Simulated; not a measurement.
# O2Co2, PBE with spin-orbit coupling: a self-consistent calculation at fixed positions

Program: an electronic-structure code (development build), plane waves with its own PAW datasets. The cell is a known structure type with other elements put in, at an estimated volume. It was generated, and needn't be a real material.

## Input

Lengths are in Å, energies in eV and positions fractional. Keys for the starting density, mixing and convergence are left out.

```yaml
crystal:
  lattice:
    - [2.868382, 0.0, 0.0]
    - [0.0, 2.868382, 0.0]
    - [0.0, 0.0, 5.043413]
  atoms:
    - { symbol: O, position: [0.0, 0.0, 0.25] }
    - { symbol: O, position: [0.0, 0.0, 0.75] }
    - { symbol: Co, position: [0.5, 0.0, 0.0], spin: 2.76, spin_axis: [0.0, 0.0, 1.0] }
    - { symbol: Co, position: [0.0, 0.5, 0.5], spin: 2.76, spin_axis: [0.86603, 0.0, -0.5] }
kpoints:
  mp_grid: { grid: [6, 6, 4], shift: [0.0, 0.0, 0.5] }
magnetization:
  noncollinear: true
  spin_orbit: true
scf:
  occupations: { method: fermi_dirac }
hamiltonian:
  pseudopotentials: { kind: paw_fr }
  xc: pbe
basis:
  ecutwfc: 420
```

## Result

The moments were held by a constraint that the input above leaves out: spin_locking {"lock_directions": true}.

- Free energy: -11385.8322 eV per cell, -2846.4580 eV per atom (its zero depends on the PAW datasets)
- Energy extrapolated to zero smearing: -11385.7405 eV per cell
- Valence electrons: 46
- k-points at the start of the run: 48
- Spin: spinor wavefunctions
- Total spin moment of the cell: about (0.9, 0.0, 0.5) μB

Electrons near each atom are the smooth valence density's integral over a sphere (radii in Å: O 0.95, Co 1.39). The spheres may overlap, only waves up to 11 Å⁻¹ are summed, and the values aren't ionic charges. The spin moments are the program's own, under a smooth weight round each atom that overlaps its neighbours', so an atom can show some of a neighbour's spin and they needn't add up to the total.

| Atom | Electrons | Spin moment (x, y, z), μB |
|---|---|---|
| O 1 | 5.73 | 0.08, 0.00, 0.05 |
| O 2 | 5.73 | 0.08, 0.00, 0.05 |
| Co 3 | 17.28 | 0.02, 0.00, 0.92 |
| Co 4 | 17.28 | 0.80, 0.00, -0.44 |

Long-wave Fourier components of the smooth valence density, as its integral over the cell times exp(-iG·r), in electrons:

| h k l | d, Å | Re | Im |
|---|---|---|---|
| 0 1 0 | 2.868 | 8.49 | 0.00 |
| 1 0 0 | 2.868 | 8.49 | 0.00 |
| 0 0 2 | 2.522 | 15.0 | 0.00 |
| 0 1 1 | 2.493 | 22.6 | 0.00 |
| 0 1 -1 | 2.493 | 22.6 | 0.00 |
| 1 0 1 | 2.493 | -22.6 | 0.00 |
| 1 0 -1 | 2.493 | -22.6 | 0.00 |
| 1 1 0 | 2.028 | -13.3 | 0.00 |
| 1 -1 0 | 2.028 | -13.3 | 0.00 |
| 0 1 2 | 1.894 | -5.56 | 0.00 |
| 0 1 -2 | 1.894 | -5.56 | 0.00 |
| 1 0 2 | 1.894 | -5.56 | 0.00 |
| 1 0 -2 | 1.894 | -5.55 | 0.00 |
| 1 1 2 | 1.581 | -19.2 | 0.00 |
